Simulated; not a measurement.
# B7Tm2, r2SCAN: a self-consistent calculation at fixed positions

Program: an electronic-structure code (development build), plane waves with its own PAW datasets. The cell is a crystal's, with a point defect. It was generated, and needn't be a real material.

## Input

Lengths are in Å, energies in eV and positions fractional. Keys for the starting density, mixing and convergence are left out.

```yaml
crystal:
  lattice:
    - [5.25253, -0.038178, -0.026529]
    - [-0.038178, 5.27444, -0.024689]
    - [-0.017304, -0.016104, 3.410465]
  atoms:
    - { symbol: B, position: [0.415033, 0.874677, 0.504997] }
    - { symbol: B, position: [0.132248, 0.348249, 0.49799] }
    - { symbol: B, position: [0.641811, 0.148519, 0.570732] }
    - { symbol: B, position: [0.883775, 0.607701, 0.512557] }
    - { symbol: Tm, position: [0.985087, 0.977757, 0.946189] }
    - { symbol: Tm, position: [0.501066, 0.497174, 0.975954] }
    - { symbol: B, position: [0.361352, 0.201145, 0.516911] }
    - { symbol: B, position: [0.853502, 0.341369, 0.488785] }
    - { symbol: B, position: [0.680623, 0.848943, 0.422582] }
kpoints:
  mp_grid: { grid: [4, 4, 5], shift: [0.5, 0.0, 0.0] }
magnetization:
  spin_polarized: false
scf:
  occupations: { method: gaussian, width: 0.1477 }
  lower_state_search: standard
hamiltonian:
  pseudopotentials: { kind: paw }
  xc: r2scan
basis:
  ecutwfc: 500
```

## Result

- Free energy: -26937.4904 eV per cell, -2993.0545 eV per atom (its zero depends on the PAW datasets)
- Energy extrapolated to zero smearing: -26937.3874 eV per cell
- Valence electrons: 67
- k-points at the start of the run: 40
- Spin: not polarised

Electrons near each atom are the smooth valence density's integral over a sphere (radii in Å: B 1.15, Tm 1.40). The spheres may overlap, only waves up to 11 Å⁻¹ are summed, and the values aren't ionic charges.

| Atom | Electrons |
|---|---|
| B 1 | 3.32 |
| B 2 | 3.67 |
| B 3 | 3.92 |
| B 4 | 3.44 |
| Tm 5 | 21.13 |
| Tm 6 | 21.16 |
| B 7 | 3.88 |
| B 8 | 4.13 |
| B 9 | 3.79 |

Long-wave Fourier components of the smooth valence density, as its integral over the cell times exp(-iG·r), in electrons:

| h k l | d, Å | Re | Im |
|---|---|---|---|
| 0 1 0 | 5.274 | 0.47 | -0.68 |
| 1 0 0 | 5.252 | -1.37 | 4.77 |
| 1 -1 0 | 3.749 | 31.9 | -0.68 |
| 1 1 0 | 3.695 | 28.0 | 3.14 |
| 0 0 1 | 3.410 | 20.9 | 8.42 |
| 0 1 -1 | 2.876 | -1.36 | 0.85 |
| 1 0 -1 | 2.874 | 0.03 | -2.47 |
| 0 1 1 | 2.851 | -0.68 | 6.34 |
| 1 0 1 | 2.847 | -0.44 | 2.70 |
| 0 2 0 | 2.637 | 25.9 | 6.19 |
| 2 0 0 | 2.626 | 27.7 | 3.82 |
| 1 1 -1 | 2.523 | 32.1 | -3.17 |
| 1 -1 -1 | 2.523 | 28.2 | -7.37 |
| 1 -1 1 | 2.522 | 30.1 | 4.97 |

This state isn't known to be the ground state.
